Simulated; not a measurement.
# Se4As4Nd4, PBE: a self-consistent calculation at fixed positions

Program: an electronic-structure code (development build), plane waves with its own PAW datasets. The cell is a crystal's, with a point defect. It was generated, and needn't be a real material.

## Input

Lengths are in Å, energies in eV and positions fractional. Keys for the starting density, mixing and convergence are left out.

```yaml
crystal:
  lattice:
    - [4.035439, -0.07774, 0.027556]
    - [-0.07775, 4.041188, -0.019302]
    - [0.120478, -0.084379, 17.258648]
  atoms:
    - { symbol: Se, position: [0.25384, 0.701726, 0.178024] }
    - { symbol: Se, position: [0.256046, 0.745978, 0.683335] }
    - { symbol: Se, position: [0.743344, 0.257433, 0.815892] }
    - { symbol: Se, position: [0.767305, 0.267709, 0.317197] }
    - { symbol: As, position: [0.237892, 0.276462, 0.00352] }
    - { symbol: Nd, position: [0.262108, 0.241866, 0.508337] }
    - { symbol: As, position: [0.727084, 0.745713, 0.999837] }
    - { symbol: As, position: [0.719896, 0.730185, 0.498553] }
    - { symbol: As, position: [0.270738, 0.752288, 0.361751] }
    - { symbol: Nd, position: [0.268736, 0.73507, 0.869925] }
    - { symbol: Nd, position: [0.755141, 0.264358, 0.641575] }
    - { symbol: Nd, position: [0.749741, 0.25478, 0.143637] }
kpoints:
  mp_grid: { grid: [5, 5, 1], shift: [0.0, 0.5, 0.5] }
magnetization:
  spin_polarized: false
scf:
  occupations: { method: fermi_dirac }
  lower_state_search: "off"
hamiltonian:
  pseudopotentials: { kind: paw }
  xc: pbe
basis:
  ecutwfc: 420
```

## Result

- Free energy: -70631.3648 eV per cell, -5885.9471 eV per atom (its zero depends on the PAW datasets)
- Energy extrapolated to zero smearing: -70630.3061 eV per cell
- Valence electrons: 180
- k-points at the start of the run: 13
- Spin: not polarised

Electrons near each atom are the smooth valence density's integral over a sphere (radii in Å: Se 1.40, As 1.40, Nd 1.40). The spheres may overlap, only waves up to 11 Å⁻¹ are summed, and the values aren't ionic charges.

| Atom | Electrons |
|---|---|
| Se 1 | 15.08 |
| Se 2 | 15.09 |
| Se 3 | 15.09 |
| Se 4 | 14.79 |
| As 5 | 13.95 |
| Nd 6 | 11.75 |
| As 7 | 13.97 |
| As 8 | 14.23 |
| As 9 | 13.63 |
| Nd 10 | 11.55 |
| Nd 11 | 11.65 |
| Nd 12 | 11.56 |

Long-wave Fourier components of the smooth valence density, as its integral over the cell times exp(-iG·r), in electrons:

| h k l | d, Å | Re | Im |
|---|---|---|---|
| 0 0 1 | 17.257 | 1.18 | -0.93 |
| 0 0 2 | 8.628 | 6.49 | -0.34 |
| 0 0 3 | 5.752 | 4.60 | -0.46 |
| 0 0 4 | 4.314 | 0.94 | 0.00 |
| 0 1 0 | 4.039 | -11.2 | 5.48 |
| 1 0 0 | 4.033 | -5.96 | -0.05 |
| 0 1 -1 | 3.941 | -5.02 | -6.94 |
| 1 0 1 | 3.939 | -0.71 | -3.30 |
| 0 1 1 | 3.925 | -0.48 | -1.37 |
| 1 0 -1 | 3.915 | 3.66 | -0.68 |
| 1 0 2 | 3.673 | -6.77 | -0.27 |
| 0 1 -2 | 3.671 | 1.03 | 3.37 |
| 0 1 2 | 3.645 | 0.70 | 7.52 |
| 1 0 -2 | 3.635 | 0.24 | 2.70 |

This state isn't known to be the ground state.
